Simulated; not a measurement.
# Cr2Ca4F8, PBE: a self-consistent calculation at fixed positions

Program: an electronic-structure code (development build), plane waves with its own PAW datasets. The cell is a known structure type with other elements put in, then strained and with its atoms displaced. It was generated, and needn't be a real material.

## Input

Lengths are in Å, energies in eV and positions fractional. Keys for the starting density, mixing and convergence are left out.

```yaml
crystal:
  lattice:
    - [3.374922, 0.009282, 0.019237]
    - [0.026474, 9.810692, 0.215542]
    - [-0.251425, 0.126932, 6.214186]
  atoms:
    - { symbol: Cr, position: [0.003416, 0.019837, 0.96281] }
    - { symbol: Cr, position: [0.932175, 0.481912, 0.488458] }
    - { symbol: Ca, position: [0.442173, 0.185987, 0.385788] }
    - { symbol: Ca, position: [0.528428, 0.6893, 0.039451] }
    - { symbol: Ca, position: [0.474703, 0.802891, 0.559715] }
    - { symbol: Ca, position: [0.517858, 0.30233, 0.907115] }
    - { symbol: F, position: [0.591649, 0.415684, 0.27489] }
    - { symbol: F, position: [0.467312, 0.940888, 0.237668] }
    - { symbol: F, position: [0.393906, 0.550803, 0.743166] }
    - { symbol: F, position: [0.548737, 0.035721, 0.733144] }
    - { symbol: F, position: [0.96994, 0.181955, 0.116448] }
    - { symbol: F, position: [0.01695, 0.700767, 0.370651] }
    - { symbol: F, position: [0.993473, 0.797106, 0.844941] }
    - { symbol: F, position: [0.025272, 0.298931, 0.680174] }
kpoints:
  mp_grid: { grid: [5, 2, 3], shift: [0.0, 0.0, 0.5] }
magnetization:
  spin_polarized: false
scf:
  occupations: { method: fermi_dirac }
  lower_state_search: "off"
hamiltonian:
  pseudopotentials: { kind: paw }
  xc: pbe
basis:
  ecutwfc: 420
```

## Result

- Free energy: -20496.1977 eV per cell, -1464.0141 eV per atom (its zero depends on the PAW datasets)
- Energy extrapolated to zero smearing: -20495.9444 eV per cell
- Valence electrons: 124
- k-points at the start of the run: 16
- Spin: not polarised

Electrons near each atom are the smooth valence density's integral over a sphere (radii in Å: Cr 1.40, Ca 1.40, F 0.96). The spheres may overlap, only waves up to 11 Å⁻¹ are summed, and the values aren't ionic charges.

| Atom | Electrons |
|---|---|
| Cr 1 | 13.34 |
| Cr 2 | 13.34 |
| Ca 3 | 8.50 |
| Ca 4 | 8.48 |
| Ca 5 | 8.53 |
| Ca 6 | 8.63 |
| F 7 | 6.73 |
| F 8 | 6.66 |
| F 9 | 6.67 |
| F 10 | 6.69 |
| F 11 | 6.79 |
| F 12 | 6.71 |
| F 13 | 6.73 |
| F 14 | 6.74 |

Long-wave Fourier components of the smooth valence density, as its integral over the cell times exp(-iG·r), in electrons:

| h k l | d, Å | Re | Im |
|---|---|---|---|
| 0 1 0 | 9.804 | 1.50 | -3.18 |
| 0 0 1 | 6.211 | 0.46 | 4.40 |
| 0 1 1 | 5.351 | 18.4 | -1.54 |
| 0 1 -1 | 5.149 | 21.8 | -3.39 |
| 0 2 0 | 4.902 | -0.81 | 0.37 |
| 0 2 1 | 3.930 | -5.40 | -5.52 |
| 0 2 -1 | 3.771 | 0.86 | -8.42 |
| 1 0 0 | 3.373 | -2.33 | 2.45 |
| 0 3 0 | 3.268 | 2.66 | -8.64 |
| 1 1 0 | 3.196 | 2.22 | -5.63 |
| 1 -1 0 | 3.183 | -3.63 | -1.80 |
| 0 0 2 | 3.106 | 3.45 | 10.4 |
| 1 0 -1 | 3.009 | -1.84 | -2.67 |
| 0 1 2 | 2.998 | -2.61 | 3.39 |

This state isn't known to be the ground state.
